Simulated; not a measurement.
# I3H3Ge2Mo, r2SCAN: a self-consistent calculation at fixed positions

Program: an electronic-structure code (development build), plane waves with its own PAW datasets. The cell is a stack of two films. It was generated, and needn't be a real material.

## Input

Lengths are in Å, energies in eV and positions fractional. Keys for the starting density, mixing and convergence are left out.

```yaml
crystal:
  lattice:
    - [3.694354, 0.03945, 0.01525]
    - [1.052324, 3.442833, 0.036168]
    - [0.063692, 0.144162, 15.588615]
  atoms:
    - { symbol: I, position: [0.929102, 0.991814, 0.183839] }
    - { symbol: I, position: [0.252635, 0.38076, 0.427786] }
    - { symbol: I, position: [0.569469, 0.699998, 0.667347] }
    - { symbol: H, position: [0.240612, 0.30541, 0.064001] }
    - { symbol: H, position: [0.55999, 0.686484, 0.307223] }
    - { symbol: H, position: [0.894257, 0.060036, 0.548781] }
    - { symbol: Ge, position: [0.33379, 0.38974, 0.855541] }
    - { symbol: Ge, position: [0.751747, 0.946708, 0.931911] }
    - { symbol: Mo, position: [0.80308, 0.880453, 0.784362] }
kpoints:
  mp_grid: { grid: [5, 5, 2], shift: [0.0, 0.0, 0.5] }
magnetization:
  spin_polarized: false
scf:
  occupations: { method: gaussian, width: 0.012 }
  lower_state_search: "off"
hamiltonian:
  pseudopotentials: { kind: paw }
  xc: r2scan
total_charge: 1
basis:
  ecutwfc: 500
```

## Result

- Free energy: -36199.9354 eV per cell, -4022.2150 eV per atom (its zero depends on the PAW datasets)
- Energy extrapolated to zero smearing: -36199.9349 eV per cell
- Valence electrons: 95
- k-points at the start of the run: 25
- Spin: not polarised

Electrons near each atom are the smooth valence density's integral over a sphere (radii in Å: I 1.40, H 0.66, Ge 1.40, Mo 1.40). The spheres may overlap, only waves up to 11 Å⁻¹ are summed, and the values aren't ionic charges.

| Atom | Electrons |
|---|---|
| I 1 | 14.76 |
| I 2 | 14.77 |
| I 3 | 15.31 |
| H 4 | 0.40 |
| H 5 | 0.38 |
| H 6 | 0.44 |
| Ge 7 | 13.36 |
| Ge 8 | 13.07 |
| Mo 9 | 13.16 |

Long-wave Fourier components of the smooth valence density, as its integral over the cell times exp(-iG·r), in electrons:

| h k l | d, Å | Re | Im |
|---|---|---|---|
| 0 0 1 | 15.586 | 7.05 | 20.7 |
| 0 0 2 | 7.793 | -14.1 | 14.6 |
| 0 0 3 | 5.195 | -16.1 | -1.61 |
| 0 0 4 | 3.897 | -14.6 | 30.5 |
| 1 0 0 | 3.522 | -2.59 | 8.27 |
| 1 0 1 | 3.437 | -3.68 | -4.33 |
| 1 0 -1 | 3.433 | 16.6 | 32.7 |
| 0 1 0 | 3.431 | 7.86 | 6.12 |
| 0 1 1 | 3.364 | 4.42 | -3.50 |
| 0 1 -1 | 3.338 | 31.3 | 6.60 |
| 1 0 2 | 3.212 | 10.9 | -13.8 |
| 1 0 -2 | 3.206 | -14.7 | -7.30 |
| 0 1 2 | 3.162 | 8.11 | -21.4 |
| 0 1 -2 | 3.119 | -21.8 | -2.96 |

This state isn't known to be the ground state.
